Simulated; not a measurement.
# P6Ti2Cs2, BLYP: a self-consistent calculation at fixed positions

Program: an electronic-structure code (development build), plane waves with its own PAW datasets. The cell is a known structure type with other elements put in, at an estimated volume. It was generated, and needn't be a real material.

## Input

Lengths are in Å, energies in eV and positions fractional. Keys for the starting density, mixing and convergence are left out.

```yaml
crystal:
  lattice:
    - [3.414104, 5.9134, 0.0]
    - [-3.414104, 5.9134, 0.0]
    - [0.0, 0.0, 5.669659]
  atoms:
    - { symbol: P, position: [0.163, 0.163, 0.25] }
    - { symbol: P, position: [0.837, 0.326, 0.75] }
    - { symbol: P, position: [0.674, 0.163, 0.25] }
    - { symbol: P, position: [0.837, 0.837, 0.75] }
    - { symbol: P, position: [0.163, 0.674, 0.25] }
    - { symbol: P, position: [0.326, 0.837, 0.75] }
    - { symbol: Ti, position: [0.0, 0.0, 0.0] }
    - { symbol: Ti, position: [0.0, 0.0, 0.5] }
    - { symbol: Cs, position: [0.3333, 0.3334, 0.75] }
    - { symbol: Cs, position: [0.6666, 0.6667, 0.25] }
kpoints:
  mp_grid: { grid: [3, 3, 3], shift: [0.0, 0.0, 0.5] }
magnetization:
  spin_polarized: false
scf:
  occupations: { method: fermi_dirac }
  lower_state_search: "off"
hamiltonian:
  pseudopotentials: { kind: paw }
  xc: blyp
basis:
  ecutwfc: 420
```

## Result

- Free energy: -20949.5990 eV per cell, -2094.9599 eV per atom (its zero depends on the PAW datasets)
- Energy extrapolated to zero smearing: -20949.4740 eV per cell
- Valence electrons: 72
- k-points at the start of the run: 8
- Spin: not polarised

Electrons near each atom are the smooth valence density's integral over a sphere (radii in Å: P 1.39, Ti 1.40, Cs 1.40). The spheres may overlap, only waves up to 11 Å⁻¹ are summed, and the values aren't ionic charges.

| Atom | Electrons |
|---|---|
| P 1 | 4.37 |
| P 2 | 4.37 |
| P 3 | 4.37 |
| P 4 | 4.37 |
| P 5 | 4.37 |
| P 6 | 4.37 |
| Ti 7 | 11.53 |
| Ti 8 | 11.53 |
| Cs 9 | 6.75 |
| Cs 10 | 6.75 |

Long-wave Fourier components of the smooth valence density, as its integral over the cell times exp(-iG·r), in electrons:

| h k l | d, Å | Re | Im |
|---|---|---|---|
| 1 0 0 | 5.913 | 18.6 | 0.00 |
| 0 1 0 | 5.913 | 18.6 | 0.00 |
| 1 1 0 | 5.913 | 18.6 | 0.00 |
| 1 0 1 | 4.093 | 3.59 | 0.00 |
| 1 0 -1 | 4.093 | -3.59 | 0.00 |
| 0 1 1 | 4.093 | 3.59 | 0.00 |
| 0 1 -1 | 4.093 | -3.59 | 0.00 |
| 1 1 1 | 4.093 | -3.59 | 0.00 |
| 1 1 -1 | 4.093 | 3.59 | 0.00 |
| 1 -1 0 | 3.414 | 19.3 | 0.00 |
| 2 1 0 | 3.414 | 19.3 | 0.00 |
| 1 2 0 | 3.414 | 19.3 | 0.00 |
| 2 0 0 | 2.957 | 6.44 | 0.00 |
| 0 2 0 | 2.957 | 6.44 | 0.00 |

This state isn't known to be the ground state.
